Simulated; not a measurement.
# Zn2As2Ca, a composed functional: a self-consistent calculation at fixed positions

Program: an electronic-structure code (development build), plane waves with its own PAW datasets. The cell is a known structure type with other elements put in, then strained and with its atoms displaced. It was generated, and needn't be a real material.

## Input

Lengths are in Å, energies in eV and positions fractional. Keys for the starting density, mixing and convergence are left out.

```yaml
crystal:
  lattice:
    - [2.081774, 3.524063, -0.015325]
    - [-2.015925, 3.486044, -0.127183]
    - [0.189367, -0.139288, 6.967382]
  atoms:
    - { symbol: Zn, position: [0.342433, 0.324279, 0.614893] }
    - { symbol: Zn, position: [0.673597, 0.644653, 0.375176] }
    - { symbol: As, position: [0.304223, 0.374363, 0.266555] }
    - { symbol: As, position: [0.665229, 0.659399, 0.732726] }
    - { symbol: Ca, position: [0.987075, 0.982132, 0.993142] }
kpoints:
  mp_grid: { grid: [3, 3, 2], shift: [0, 0, 0] }
magnetization:
  spin_polarized: false
scf:
  occupations: { method: fermi_dirac, width: 0.058 }
hamiltonian:
  pseudopotentials: { kind: paw }
  xc:
    exchange: pbe
    correlation: pbe
    exx: { coeff: 0.234, omega: 0.34 }
basis:
  ecutwfc: 420
```

## Result

The hybrid ran on the mesh above. Its free energy and density were then corrected to a 5×5×3 mesh, by adding the change that a PBE run showed between the two meshes.

- Free energy: -18173.0858 eV per cell, -3634.6172 eV per atom (its zero depends on the PAW datasets)
- Valence electrons: 64
- k-points at the start of the run: 10
- Spin: not polarised

Electrons near each atom are the smooth valence density's integral over a sphere (radii in Å: Zn 1.40, As 1.40, Ca 1.40). The spheres may overlap, only waves up to 11 Å⁻¹ are summed, and the values aren't ionic charges.

| Atom | Electrons |
|---|---|
| Zn 1 | 11.40 |
| Zn 2 | 11.45 |
| As 3 | 14.38 |
| As 4 | 14.35 |
| Ca 5 | 8.45 |

Long-wave Fourier components of the smooth valence density, as its integral over the cell times exp(-iG·r), in electrons:

| h k l | d, Å | Re | Im |
|---|---|---|---|
| 0 0 1 | 6.955 | -10.4 | -0.14 |
| 1 0 0 | 3.565 | -12.4 | 0.05 |
| 0 1 0 | 3.503 | -17.3 | 1.25 |
| 1 1 0 | 3.502 | -12.0 | 0.93 |
| 0 0 2 | 3.478 | -14.3 | 0.52 |
| 0 1 -1 | 3.217 | 20.4 | -1.73 |
| 1 0 1 | 3.208 | 4.52 | -1.36 |
| 1 1 -1 | 3.181 | 4.36 | 1.37 |
| 1 0 -1 | 3.139 | 21.6 | 2.38 |
| 1 1 1 | 3.078 | 20.1 | 0.81 |
| 0 1 1 | 3.047 | 7.50 | 4.51 |
| 0 1 -2 | 2.556 | 25.3 | -0.33 |
| 1 0 2 | 2.524 | 1.77 | 1.72 |
| 1 1 -2 | 2.520 | 1.82 | 0.56 |

This state isn't known to be the ground state.
